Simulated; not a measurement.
# In, r2SCAN: a self-consistent calculation at fixed positions

Program: an electronic-structure code (development build), plane waves with its own PAW datasets. The system is an isolated atom, molecule or cluster in a periodic box.

## Input

Lengths are in Å, energies in eV and positions fractional. Keys for the starting density, mixing and convergence are left out.

```yaml
crystal:
  lattice:
    - [10.76928, 0.0, 0.0]
    - [0.0, 8.988225, 0.0]
    - [0.0, 0.0, 8.541246]
  atoms:
    - { symbol: In, position: [0.916917, 0.487027, 0.124654] }
kpoints:
  mp_grid: { grid: [1, 1, 1], shift: [0.0, 0.0, 0.0] }
magnetization:
  spin_polarized: false
scf:
  occupations: { method: fermi_dirac }
  lower_state_search: "off"
hamiltonian:
  pseudopotentials: { kind: paw }
  xc: r2scan
basis:
  ecutwfc: 500
```

## Result

- Free energy: -5609.1769 eV per cell, -5609.1769 eV per atom (its zero depends on the PAW datasets)
- Energy extrapolated to zero smearing: -5609.0461 eV per cell
- Valence electrons: 13
- k-points at the start of the run: 1
- Spin: not polarised

Electrons near each atom are the smooth valence density's integral over a sphere (radii in Å: In 1.40). The spheres may overlap, only waves up to 11 Å⁻¹ are summed, and the values aren't ionic charges.

| Atom | Electrons |
|---|---|
| In 1 | 11.23 |

Long-wave Fourier components of the smooth valence density, as its integral over the cell times exp(-iG·r), in electrons:

| h k l | d, Å | Re | Im |
|---|---|---|---|
| 1 0 0 | 10.769 | 10.6 | 6.10 |
| 0 1 0 | 8.988 | -12.0 | -0.98 |
| 0 0 1 | 8.541 | 8.47 | -8.44 |
| 1 1 0 | 6.901 | -9.37 | -6.46 |
| 1 -1 0 | 6.901 | -10.3 | -4.85 |
| 1 0 1 | 6.692 | 10.9 | -2.92 |
| 1 0 -1 | 6.692 | 2.97 | 10.9 |
| 0 1 1 | 6.192 | -8.50 | 7.19 |
| 0 1 -1 | 6.192 | -7.22 | -8.47 |
| 2 0 0 | 5.385 | 5.27 | 9.07 |
| 1 1 1 | 5.368 | -10.4 | 1.89 |
| 1 1 -1 | 5.368 | -1.94 | -10.4 |
| 1 -1 1 | 5.368 | -9.98 | 3.56 |
| 1 -1 -1 | 5.368 | -3.60 | -9.96 |

This state isn't known to be the ground state.
